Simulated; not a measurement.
# Lu2Br2O2, PBE: a self-consistent calculation at fixed positions

Program: an electronic-structure code (development build), plane waves with its own PAW datasets. The cell is strained, with displaced atoms. It was generated, and needn't be a real material.

## Input

Lengths are in Å, energies in eV and positions fractional. Keys for the starting density, mixing and convergence are left out.

```yaml
crystal:
  lattice:
    - [3.600969, 0.021453, -0.039214]
    - [0.021453, 3.737351, -0.139306]
    - [-0.087019, -0.309133, 8.333331]
  atoms:
    - { symbol: Lu, position: [0.754655, 0.766161, 0.359253], spin: 0.1667 }
    - { symbol: Lu, position: [0.237645, 0.248457, 0.631689], spin: 0.1667 }
    - { symbol: Br, position: [0.234984, 0.255816, 0.164788], spin: 0.1667 }
    - { symbol: Br, position: [0.739923, 0.742458, 0.836234], spin: 0.1667 }
    - { symbol: O, position: [0.797795, 0.228581, 0.49764], spin: 0.1667 }
    - { symbol: O, position: [0.264924, 0.749013, 0.503237], spin: 0.1667 }
kpoints:
  mp_grid: { grid: [5, 5, 2], shift: [0.0, 0.5, 0.0] }
magnetization:
  spin_polarized: true
scf:
  occupations: { method: fermi_dirac, width: 0.0842 }
hamiltonian:
  pseudopotentials: { kind: paw }
  xc: pbe
basis:
  ecutwfc: 420
total_charge: -1.0
```

## Result

- Free energy: -36163.3549 eV per cell, -6027.2258 eV per atom (its zero depends on the PAW datasets)
- Energy extrapolated to zero smearing: -36163.3256 eV per cell
- Valence electrons: 77
- k-points at the start of the run: 26
- Spin: collinear
- Total spin moment of the cell: about 0.6 μB

Electrons near each atom are the smooth valence density's integral over a sphere (radii in Å: Lu 1.40, Br 1.40, O 0.95). The spheres may overlap, only waves up to 11 Å⁻¹ are summed, and the values aren't ionic charges. The spin moments are the program's own, from other spheres that don't overlap.

| Atom | Electrons | Spin moment, μB |
|---|---|---|
| Lu 1 | 23.36 | 0.06 |
| Lu 2 | 23.52 | 0.02 |
| Br 3 | 6.20 | 0.02 |
| Br 4 | 6.19 | 0.01 |
| O 5 | 5.92 | 0.00 |
| O 6 | 5.86 | 0.01 |

Long-wave Fourier components of the smooth valence density, as its integral over the cell times exp(-iG·r), in electrons:

| h k l | d, Å | Re | Im |
|---|---|---|---|
| 0 0 1 | 8.315 | -35.9 | -0.85 |
| 0 0 2 | 4.157 | 0.71 | -0.36 |
| 0 1 0 | 3.729 | 2.43 | -0.03 |
| 1 0 0 | 3.600 | 3.14 | -0.14 |
| 0 1 -1 | 3.501 | -23.8 | 2.22 |
| 1 0 -1 | 3.329 | -24.0 | 0.86 |
| 0 1 1 | 3.312 | 19.3 | -0.52 |
| 1 0 1 | 3.279 | 19.5 | 1.11 |
| 0 1 -2 | 2.884 | 37.9 | -3.31 |
| 0 0 3 | 2.772 | 13.9 | 2.48 |
| 1 0 -2 | 2.750 | 37.4 | -0.94 |
| 1 0 2 | 2.694 | -35.4 | -2.99 |
| 0 1 2 | 2.679 | -35.0 | -0.29 |
| 1 1 0 | 2.604 | -27.5 | -0.71 |

This state isn't known to be the ground state.
